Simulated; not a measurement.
# Re, PBE with spin-orbit coupling: a self-consistent calculation at fixed positions

Program: an electronic-structure code (development build), plane waves with its own PAW datasets. The cell is a known structure type with other elements put in, at an estimated volume. It was generated, and needn't be a real material.

## Input

Lengths are in Å, energies in eV and positions fractional. Keys for the starting density, mixing and convergence are left out.

```yaml
crystal:
  lattice:
    - [0.0, 1.832671, 1.832671]
    - [1.832671, 0.0, 1.832671]
    - [1.832671, 1.832671, 0.0]
  atoms:
    - { symbol: Re, position: [0.0, 0.0, 0.0] }
kpoints:
  mp_grid: { grid: [8, 8, 8], shift: [0.0, 0.0, 0.0] }
magnetization:
  noncollinear: true
  spin_orbit: true
scf:
  occupations: { method: fermi_dirac, width: 0.0891 }
hamiltonian:
  pseudopotentials: { kind: paw_fr }
  xc: pbe
basis:
  ecutwfc: 420
```

## Result

- Free energy: -10894.1295 eV per cell, -10894.1295 eV per atom (its zero depends on the PAW datasets)
- Energy extrapolated to zero smearing: -10894.1200 eV per cell
- Valence electrons: 15
- k-points at the start of the run: 29
- Spin: spinor wavefunctions, with every site's spin moment under 0.01 μB

Electrons near each atom are the smooth valence density's integral over a sphere (radii in Å: Re 1.40). The spheres may overlap, only waves up to 11 Å⁻¹ are summed, and the values aren't ionic charges.

| Atom | Electrons |
|---|---|
| Re 1 | 14.74 |

Long-wave Fourier components of the smooth valence density, as its integral over the cell times exp(-iG·r), in electrons:

| h k l | d, Å | Re | Im |
|---|---|---|---|
| 0 1 0 | 2.116 | 5.04 | 0.00 |
| 1 0 0 | 2.116 | 5.04 | 0.00 |
| 0 0 1 | 2.116 | 5.04 | 0.00 |
| 1 1 1 | 2.116 | 5.04 | 0.00 |
| 1 1 0 | 1.833 | 3.77 | 0.00 |
| 0 1 1 | 1.833 | 3.77 | 0.00 |
| 1 0 1 | 1.833 | 3.77 | 0.00 |
| 0 1 -1 | 1.296 | 1.38 | 0.00 |
| 1 0 -1 | 1.296 | 1.38 | 0.00 |
| 1 2 1 | 1.296 | 1.38 | 0.00 |
| 1 -1 0 | 1.296 | 1.38 | 0.00 |
| 2 1 1 | 1.296 | 1.38 | 0.00 |
| 1 1 2 | 1.296 | 1.38 | 0.00 |
| 0 2 1 | 1.105 | 0.55 | 0.00 |

This state isn't known to be the ground state.
